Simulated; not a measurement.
# Si2Bi2Ta2, r2SCAN: a self-consistent calculation at fixed positions

Program: an electronic-structure code (development build), plane waves with its own PAW datasets. The cell is a known structure type with other elements put in, at an estimated volume. It was generated, and needn't be a real material.

## Input

Lengths are in Å, energies in eV and positions fractional. Keys for the starting density, mixing and convergence are left out.

```yaml
crystal:
  lattice:
    - [3.720164, 0.0, 0.0]
    - [0.0, 3.720164, 0.0]
    - [0.0, 0.0, 8.353623]
  atoms:
    - { symbol: Si, position: [0.0, 0.0, 0.0] }
    - { symbol: Si, position: [0.5, 0.5, 0.0] }
    - { symbol: Bi, position: [0.5, 0.0, 0.609] }
    - { symbol: Bi, position: [0.0, 0.5, 0.391] }
    - { symbol: Ta, position: [0.5, 0.0, 0.256] }
    - { symbol: Ta, position: [0.0, 0.5, 0.744] }
kpoints:
  mp_grid: { grid: [5, 5, 2], shift: [0.5, 0.5, 0.5] }
magnetization:
  spin_polarized: false
scf:
  occupations: { method: fermi_dirac }
  lower_state_search: "off"
hamiltonian:
  pseudopotentials: { kind: paw }
  xc: r2scan
basis:
  ecutwfc: 500
```

## Result

- Free energy: -45988.2272 eV per cell, -7664.7045 eV per atom (its zero depends on the PAW datasets)
- Energy extrapolated to zero smearing: -45988.2032 eV per cell
- Valence electrons: 64
- k-points at the start of the run: 6
- Spin: not polarised

Electrons near each atom are the smooth valence density's integral over a sphere (radii in Å: Si 1.40, Bi 1.40, Ta 1.40). The spheres may overlap, only waves up to 11 Å⁻¹ are summed, and the values aren't ionic charges.

| Atom | Electrons |
|---|---|
| Si 1 | 3.38 |
| Si 2 | 3.38 |
| Bi 3 | 13.20 |
| Bi 4 | 13.20 |
| Ta 5 | 11.21 |
| Ta 6 | 11.21 |

Long-wave Fourier components of the smooth valence density, as its integral over the cell times exp(-iG·r), in electrons:

| h k l | d, Å | Re | Im |
|---|---|---|---|
| 0 0 1 | 8.354 | -15.2 | 0.00 |
| 0 0 2 | 4.177 | -9.47 | 0.00 |
| 0 1 1 | 3.398 | 0.00 | -3.71 |
| 0 1 -1 | 3.398 | 0.00 | 3.71 |
| 1 0 1 | 3.398 | 0.00 | 3.71 |
| 1 0 -1 | 3.398 | 0.00 | -3.71 |
| 0 0 3 | 2.784 | 9.66 | 0.00 |
| 0 1 2 | 2.778 | 0.00 | -13.3 |
| 0 1 -2 | 2.778 | 0.00 | 13.3 |
| 1 0 2 | 2.778 | 0.00 | 13.3 |
| 1 0 -2 | 2.778 | 0.00 | -13.3 |
| 1 1 0 | 2.631 | -23.3 | 0.00 |
| 1 -1 0 | 2.631 | -23.3 | 0.00 |
| 1 1 1 | 2.509 | 11.3 | 0.00 |

This state isn't known to be the ground state.
